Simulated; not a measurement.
# SiCsF6, PBE: a self-consistent calculation at fixed positions

Program: an electronic-structure code (development build), plane waves with its own PAW datasets. The cell is a crystal's, with a point defect. It was generated, and needn't be a real material.

## Input

Lengths are in Å, energies in eV and positions fractional. Keys for the starting density, mixing and convergence are left out.

```yaml
crystal:
  lattice:
    - [-0.262663, 4.712822, 4.357792]
    - [4.431346, 0.036406, 4.058724]
    - [4.486344, 4.46875, -0.018592]
  atoms:
    - { symbol: Si, position: [0.013048, 0.990557, 0.00018] }
    - { symbol: Cs, position: [0.225651, 0.261179, 0.259789] }
    - { symbol: F, position: [0.78576, 0.202226, 0.209268] }
    - { symbol: F, position: [0.204971, 0.765936, 0.23935] }
    - { symbol: F, position: [0.1888, 0.783292, 0.814579] }
    - { symbol: F, position: [0.774125, 0.236141, 0.796183] }
    - { symbol: F, position: [0.213157, 0.202881, 0.787986] }
    - { symbol: F, position: [0.812621, 0.779257, 0.210535] }
kpoints:
  mp_grid: { grid: [4, 4, 4], shift: [0.0, 0.0, 0.0] }
magnetization:
  spin_polarized: false
scf:
  occupations: { method: fermi_dirac }
  lower_state_search: "off"
hamiltonian:
  pseudopotentials: { kind: paw }
  xc: pbe
total_charge: 2
basis:
  ecutwfc: 420
```

## Result

- Free energy: -11153.0646 eV per cell, -1394.1331 eV per atom (its zero depends on the PAW datasets)
- Energy extrapolated to zero smearing: -11152.7837 eV per cell
- Valence electrons: 53
- k-points at the start of the run: 36
- Spin: not polarised

Electrons near each atom are the smooth valence density's integral over a sphere (radii in Å: Si 1.40, Cs 1.40, F 0.96). The spheres may overlap, only waves up to 11 Å⁻¹ are summed, and the values aren't ionic charges.

| Atom | Electrons |
|---|---|
| Si 1 | 4.88 |
| Cs 2 | 6.50 |
| F 3 | 6.40 |
| F 4 | 6.42 |
| F 5 | 6.51 |
| F 6 | 6.36 |
| F 7 | 6.55 |
| F 8 | 6.53 |

Long-wave Fourier components of the smooth valence density, as its integral over the cell times exp(-iG·r), in electrons:

| h k l | d, Å | Re | Im |
|---|---|---|---|
| 1 0 0 | 5.450 | 13.6 | -5.97 |
| 0 0 1 | 5.072 | 11.1 | -6.16 |
| 1 1 1 | 5.044 | 13.0 | 5.49 |
| 0 1 0 | 4.968 | 8.90 | -5.07 |
| 0 1 1 | 4.578 | 10.9 | 0.45 |
| 1 0 1 | 4.562 | 9.91 | -1.02 |
| 1 1 0 | 4.204 | 10.4 | 2.04 |
| 1 -1 0 | 3.301 | -4.42 | -2.01 |
| 1 0 -1 | 3.210 | -3.02 | 1.98 |
| 2 1 1 | 3.191 | -3.23 | 2.67 |
| 1 1 2 | 3.166 | -3.24 | 1.49 |
| 0 1 -1 | 3.001 | -5.25 | -0.25 |
| 1 2 1 | 2.994 | -4.05 | -1.89 |
| 1 -1 -1 | 2.846 | -3.53 | 1.31 |

This state isn't known to be the ground state.
